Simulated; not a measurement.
# La2Sb2B2, a composed functional: a self-consistent calculation at fixed positions

Program: an electronic-structure code (development build), plane waves with its own PAW datasets. The cell is a known structure type with other elements put in, at an estimated volume, with no exact symmetry. It was generated, and needn't be a real material.

## Input

Lengths are in Å, energies in eV and positions fractional. Keys for the starting density, mixing and convergence are left out.

```yaml
crystal:
  lattice:
    - [3.89932103, 0.02466797, -0.03878738]
    - [0.02466797, 4.03857888, 0.04217705]
    - [-0.07905958, 0.08596948, 8.02652425]
  atoms:
    - { symbol: La, position: [0.014178, 0.490831, 0.287042] }
    - { symbol: La, position: [0.474428, 0.013719, 0.705854] }
    - { symbol: Sb, position: [0.968468, 0.990811, 0.002818] }
    - { symbol: Sb, position: [0.550175, 0.501932, 0.988413] }
    - { symbol: B, position: [0.005436, 0.499181, 0.656104] }
    - { symbol: B, position: [0.493465, 0.956716, 0.357631] }
kpoints:
  mp_grid: { grid: [5, 5, 3], shift: [0.5, 0.0, 0.5] }
magnetization:
  spin_polarized: false
scf:
  occupations: { method: fermi_dirac }
  lower_state_search: "off"
hamiltonian:
  pseudopotentials: { kind: paw }
  xc: { exchange: r2scan, correlation: pbesol }
basis:
  ecutwfc: 500
```

## Result

- Free energy: -25877.2401 eV per cell, -4312.8733 eV per atom (its zero depends on the PAW datasets)
- Energy extrapolated to zero smearing: -25877.1611 eV per cell
- Valence electrons: 58
- k-points at the start of the run: 38
- Spin: not polarised

Electrons near each atom are the smooth valence density's integral over a sphere (radii in Å: La 1.40, Sb 1.40, B 1.15). The spheres may overlap, only waves up to 11 Å⁻¹ are summed, and the values aren't ionic charges.

| Atom | Electrons |
|---|---|
| La 1 | 8.37 |
| La 2 | 8.40 |
| Sb 3 | 13.55 |
| Sb 4 | 13.55 |
| B 5 | 2.33 |
| B 6 | 2.33 |

Long-wave Fourier components of the smooth valence density, as its integral over the cell times exp(-iG·r), in electrons:

| h k l | d, Å | Re | Im |
|---|---|---|---|
| 0 0 1 | 8.024 | 19.4 | 0.79 |
| 0 1 0 | 4.038 | -0.07 | 0.43 |
| 0 0 2 | 4.012 | 9.85 | 0.81 |
| 1 0 0 | 3.898 | 0.35 | 3.82 |
| 0 1 1 | 3.638 | 0.23 | 7.28 |
| 0 1 -1 | 3.576 | -0.83 | -5.88 |
| 1 0 -1 | 3.534 | 0.49 | 13.5 |
| 1 0 1 | 3.479 | 0.81 | -2.45 |
| 0 1 2 | 2.877 | 0.04 | -1.77 |
| 1 0 -2 | 2.824 | 0.41 | 5.39 |
| 1 1 0 | 2.823 | 6.99 | -1.07 |
| 0 1 -2 | 2.816 | 0.82 | 3.61 |
| 1 -1 0 | 2.787 | 7.39 | -1.35 |
| 1 0 2 | 2.768 | -0.48 | 4.56 |

This state isn't known to be the ground state.
